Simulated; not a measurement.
# GdO5, a composed functional: a self-consistent calculation at fixed positions

Program: an electronic-structure code (development build), plane waves with its own PAW datasets. The system is an isolated atom, molecule or cluster in a periodic box.

## Input

Lengths are in Å, energies in eV and positions fractional. Keys for the starting density, mixing and convergence are left out.

```yaml
crystal:
  lattice:
    - [14.368702, 0.0, 0.0]
    - [0.0, 14.079507, 0.0]
    - [0.0, 0.0, 14.955463]
  atoms:
    - { symbol: Gd, position: [0.533485265, 0.529913563, 0.497252121], spin: 7 }
    - { symbol: O, position: [0.382610117, 0.586166732, 0.475974208] }
    - { symbol: O, position: [0.617389883, 0.60953101, 0.58087946] }
    - { symbol: O, position: [0.578008671, 0.39046899, 0.452331736] }
    - { symbol: O, position: [0.573134329, 0.600372266, 0.367598834] }
    - { symbol: O, position: [0.469913021, 0.464776865, 0.632401166] }
kpoints:
  mp_grid: { grid: [1, 1, 1], shift: [0.0, 0.0, 0.0] }
magnetization:
  spin_polarized: true
scf:
  occupations: { method: cold, width: 0.0675 }
hamiltonian:
  pseudopotentials: { kind: paw }
  xc: { exchange: { rpbe: 0.53, b88: 0.47 }, correlation: pbe }
total_charge: 1
basis:
  ecutwfc: 420
```

## Result

- Free energy: -12173.6276 eV per cell, -2028.9379 eV per atom (its zero depends on the PAW datasets)
- Energy extrapolated to zero smearing: -12173.6276 eV per cell
- Valence electrons: 47
- k-points at the start of the run: 1
- Spin: collinear
- Total spin moment of the cell: about -1.0 μB

Electrons near each atom are the smooth valence density's integral over a sphere (radii in Å: Gd 1.40, O 0.95). The spheres may overlap, only waves up to 11 Å⁻¹ are summed, and the values aren't ionic charges. The spin moments are the program's own, from other spheres that don't overlap.

| Atom | Electrons | Spin moment, μB |
|---|---|---|
| Gd 1 | 15.98 | 6.59 |
| O 2 | 5.13 | -1.54 |
| O 3 | 5.27 | -1.18 |
| O 4 | 5.20 | -1.34 |
| O 5 | 5.15 | -1.48 |
| O 6 | 5.09 | -1.65 |

Long-wave Fourier components of the smooth valence density, as its integral over the cell times exp(-iG·r), in electrons:

| h k l | d, Å | Re | Im |
|---|---|---|---|
| 0 0 1 | 14.956 | -41.2 | -0.04 |
| 1 0 0 | 14.369 | -41.3 | 7.83 |
| 0 1 0 | 14.079 | -41.0 | 8.35 |
| 1 0 1 | 10.361 | 37.2 | -6.64 |
| 1 0 -1 | 10.361 | 35.1 | -6.59 |
| 0 1 1 | 10.251 | 37.1 | -7.71 |
| 0 1 -1 | 10.251 | 35.0 | -6.59 |
| 1 1 0 | 10.056 | 35.1 | -12.6 |
| 1 -1 0 | 10.056 | 37.4 | 0.30 |
| 1 1 1 | 8.345 | -33.8 | 10.4 |
| 1 1 -1 | 8.345 | -29.3 | 11.3 |
| 1 -1 1 | 8.345 | -32.0 | 1.45 |
| 1 -1 -1 | 8.345 | -32.4 | -1.97 |
| 0 0 2 | 7.478 | 27.6 | 0.60 |

This state isn't known to be the ground state.
